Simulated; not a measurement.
# W2Zn2, a composed functional: a self-consistent calculation at fixed positions

Program: an electronic-structure code (development build), plane waves with its own PAW datasets. The cell is a known structure type with other elements put in, then strained and with its atoms displaced. It was generated, and needn't be a real material.

## Input

Lengths are in Å, energies in eV and positions fractional. Keys for the starting density, mixing and convergence are left out.

```yaml
crystal:
  lattice:
    - [4.460205, -0.083382, -0.007721]
    - [-0.100842, 5.557582, 0.060896]
    - [0.018892, 0.052428, 4.80791]
  atoms:
    - { symbol: W, position: [0.950668, 0.197251, 0.27439] }
    - { symbol: W, position: [0.994455, 0.83765, 0.766758] }
    - { symbol: Zn, position: [0.492088, 0.71112, 0.203105] }
    - { symbol: Zn, position: [0.456993, 0.274675, 0.765114] }
kpoints:
  mp_grid: { grid: [4, 3, 4], shift: [0.5, 0.0, 0.5] }
magnetization:
  spin_polarized: false
scf:
  occupations: { method: fermi_dirac, width: 0.0576 }
  lower_state_search: "off"
hamiltonian:
  pseudopotentials: { kind: paw }
  xc: { exchange: r2scan, correlation: pbesol }
basis:
  ecutwfc: 500
```

## Result

- Free energy: -27468.7514 eV per cell, -6867.1879 eV per atom (its zero depends on the PAW datasets)
- Energy extrapolated to zero smearing: -27468.7286 eV per cell
- Valence electrons: 52
- k-points at the start of the run: 24
- Spin: not polarised

Electrons near each atom are the smooth valence density's integral over a sphere (radii in Å: W 1.40, Zn 1.40). The spheres may overlap, only waves up to 11 Å⁻¹ are summed, and the values aren't ionic charges.

| Atom | Electrons |
|---|---|
| W 1 | 11.71 |
| W 2 | 11.74 |
| Zn 3 | 10.79 |
| Zn 4 | 10.80 |

Long-wave Fourier components of the smooth valence density, as its integral over the cell times exp(-iG·r), in electrons:

| h k l | d, Å | Re | Im |
|---|---|---|---|
| 0 1 0 | 5.554 | 5.54 | -1.26 |
| 0 0 1 | 4.807 | 3.44 | 0.46 |
| 1 0 0 | 4.458 | 0.18 | 0.28 |
| 0 1 1 | 3.675 | 1.47 | 6.33 |
| 0 1 -1 | 3.596 | -3.10 | 1.36 |
| 1 -1 0 | 3.541 | 10.7 | 2.11 |
| 1 1 0 | 3.416 | 10.7 | 0.89 |
| 1 0 1 | 3.273 | 0.32 | -0.33 |
| 1 0 -1 | 3.264 | -7.68 | -1.07 |
| 1 -1 -1 | 2.867 | -26.2 | -5.42 |
| 1 -1 1 | 2.835 | 28.3 | 5.39 |
| 1 1 1 | 2.805 | -25.9 | -3.92 |
| 0 2 0 | 2.777 | -22.6 | 0.44 |
| 1 1 -1 | 2.764 | 26.2 | 3.67 |

This state isn't known to be the ground state.
